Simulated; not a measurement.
# Si2Os2Th, PBE0: a self-consistent calculation at fixed positions

Program: an electronic-structure code (development build), plane waves with its own PAW datasets. The cell is a known structure type with other elements put in, at an estimated volume. It was generated, and needn't be a real material.

## Input

Lengths are in Å, energies in eV and positions fractional. Keys for the starting density, mixing and convergence are left out.

```yaml
crystal:
  lattice:
    - [0.0, 4.157212, 0.0]
    - [4.157212, 0.0, 0.0]
    - [2.078606, 2.078606, -4.870649]
  atoms:
    - { symbol: Si, position: [0.366, 0.366, 0.268], spin: 0.0 }
    - { symbol: Si, position: [0.634, 0.634, 0.732], spin: 0.0 }
    - { symbol: Os, position: [0.75, 0.25, 0.5], spin: -1.4 }
    - { symbol: Os, position: [0.25, 0.75, 0.5], spin: 1.4 }
    - { symbol: Th, position: [0.0, 0.0, 0.0], spin: 0.0 }
  symmetry: { detect: false, time_reversal: true }
kpoints:
  mp_grid: { grid: [3, 3, 2], shift: [0, 0, 0] }
magnetization:
  spin_polarized: true
scf:
  occupations: { method: gaussian, width: 0.0148 }
hamiltonian:
  pseudopotentials: { kind: paw }
  xc: pbe0
basis:
  ecutwfc: 420
```

## Result

The hybrid ran on the mesh above. Its free energy and density were then corrected to a 5×5×4 mesh, by adding the change that a PBE run showed between the two meshes.

- Free energy: -37276.2595 eV per cell, -7455.2519 eV per atom (its zero depends on the PAW datasets)
- Valence electrons: 52
- k-points at the start of the run: 10
- Spin: collinear
- Total spin moment of the cell: about -0.1 μB

Electrons near each atom are the smooth valence density's integral over a sphere (radii in Å: Si 1.40, Os 1.40, Th 1.40). The spheres may overlap, only waves up to 11 Å⁻¹ are summed, and the values aren't ionic charges. The spin moments are the program's own, from other spheres that don't overlap.

| Atom | Electrons | Spin moment, μB |
|---|---|---|
| Si 1 | 4.23 | -0.01 |
| Si 2 | 4.23 | -0.01 |
| Os 3 | 15.31 | -0.03 |
| Os 4 | 15.31 | -0.03 |
| Th 5 | 8.50 | -0.04 |

Long-wave Fourier components of the smooth valence density, as its integral over the cell times exp(-iG·r), in electrons:

| h k l | d, Å | Re | Im |
|---|---|---|---|
| 0 0 1 | 4.871 | -18.7 | 0.00 |
| 0 1 0 | 3.824 | 3.26 | 0.00 |
| 0 1 1 | 3.824 | 3.26 | 0.00 |
| 1 0 0 | 3.824 | 3.26 | 0.00 |
| 1 0 1 | 3.824 | 3.26 | 0.00 |
| 1 1 1 | 2.940 | -12.3 | 0.00 |
| 1 -1 0 | 2.940 | -12.3 | 0.00 |
| 0 1 2 | 2.559 | 3.56 | 0.00 |
| 0 1 -1 | 2.559 | 3.57 | 0.00 |
| 1 0 2 | 2.559 | 3.56 | 0.00 |
| 1 0 -1 | 2.559 | 3.57 | 0.00 |
| 1 1 0 | 2.517 | 17.0 | 0.00 |
| 1 1 2 | 2.517 | 17.0 | 0.00 |
| 1 -1 1 | 2.517 | 17.0 | 0.00 |

This state isn't known to be the ground state.
